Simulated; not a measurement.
# Lu2IO2, PBE: a self-consistent calculation at fixed positions

Program: an electronic-structure code (development build), plane waves with its own PAW datasets. The cell is a crystal's, with a point defect. It was generated, and needn't be a real material.

## Input

Lengths are in Å, energies in eV and positions fractional. Keys for the starting density, mixing and convergence are left out.

```yaml
crystal:
  lattice:
    - [3.950513, -0.014972, 0.020797]
    - [-0.014972, 3.873411, 0.081908]
    - [0.049527, 0.195064, 9.150595]
  atoms:
    - { symbol: Lu, position: [0.761965, 0.760828, 0.374894] }
    - { symbol: Lu, position: [0.270364, 0.240384, 0.612013] }
    - { symbol: I, position: [0.27538, 0.256621, 0.188369] }
    - { symbol: O, position: [0.764248, 0.229238, 0.485178] }
    - { symbol: O, position: [0.249658, 0.743436, 0.494528] }
kpoints:
  mp_grid: { grid: [5, 5, 2], shift: [0.0, 0.0, 0.0] }
magnetization:
  spin_polarized: false
scf:
  occupations: { method: fermi_dirac }
  lower_state_search: "off"
hamiltonian:
  pseudopotentials: { kind: paw }
  xc: pbe
basis:
  ecutwfc: 420
```

## Result

- Free energy: -38120.0915 eV per cell, -7624.0183 eV per atom (its zero depends on the PAW datasets)
- Energy extrapolated to zero smearing: -38120.0661 eV per cell
- Valence electrons: 79
- k-points at the start of the run: 26
- Spin: not polarised

Electrons near each atom are the smooth valence density's integral over a sphere (radii in Å: Lu 1.40, I 1.40, O 0.95). The spheres may overlap, only waves up to 11 Å⁻¹ are summed, and the values aren't ionic charges.

| Atom | Electrons |
|---|---|
| Lu 1 | 23.01 |
| Lu 2 | 22.88 |
| I 3 | 15.17 |
| O 4 | 5.76 |
| O 5 | 5.75 |

Long-wave Fourier components of the smooth valence density, as its integral over the cell times exp(-iG·r), in electrons:

| h k l | d, Å | Re | Im |
|---|---|---|---|
| 0 0 1 | 9.144 | -40.4 | -16.9 |
| 0 0 2 | 4.572 | 4.63 | -7.46 |
| 1 0 0 | 3.950 | -2.52 | -12.1 |
| 0 1 0 | 3.871 | 2.44 | -12.1 |
| 1 0 1 | 3.641 | 14.6 | -4.22 |
| 0 1 1 | 3.620 | 11.9 | -3.20 |
| 1 0 -1 | 3.612 | -15.2 | -2.48 |
| 0 1 -1 | 3.511 | -16.5 | -3.53 |
| 0 0 3 | 3.048 | 2.79 | 5.07 |
| 0 1 2 | 3.018 | -39.9 | 5.07 |
| 1 0 2 | 3.005 | -40.3 | 8.92 |
| 1 0 -2 | 2.973 | 42.5 | -0.41 |
| 0 1 -2 | 2.894 | 40.6 | 3.84 |
| 1 -1 0 | 2.776 | 33.3 | -3.17 |

This state isn't known to be the ground state.
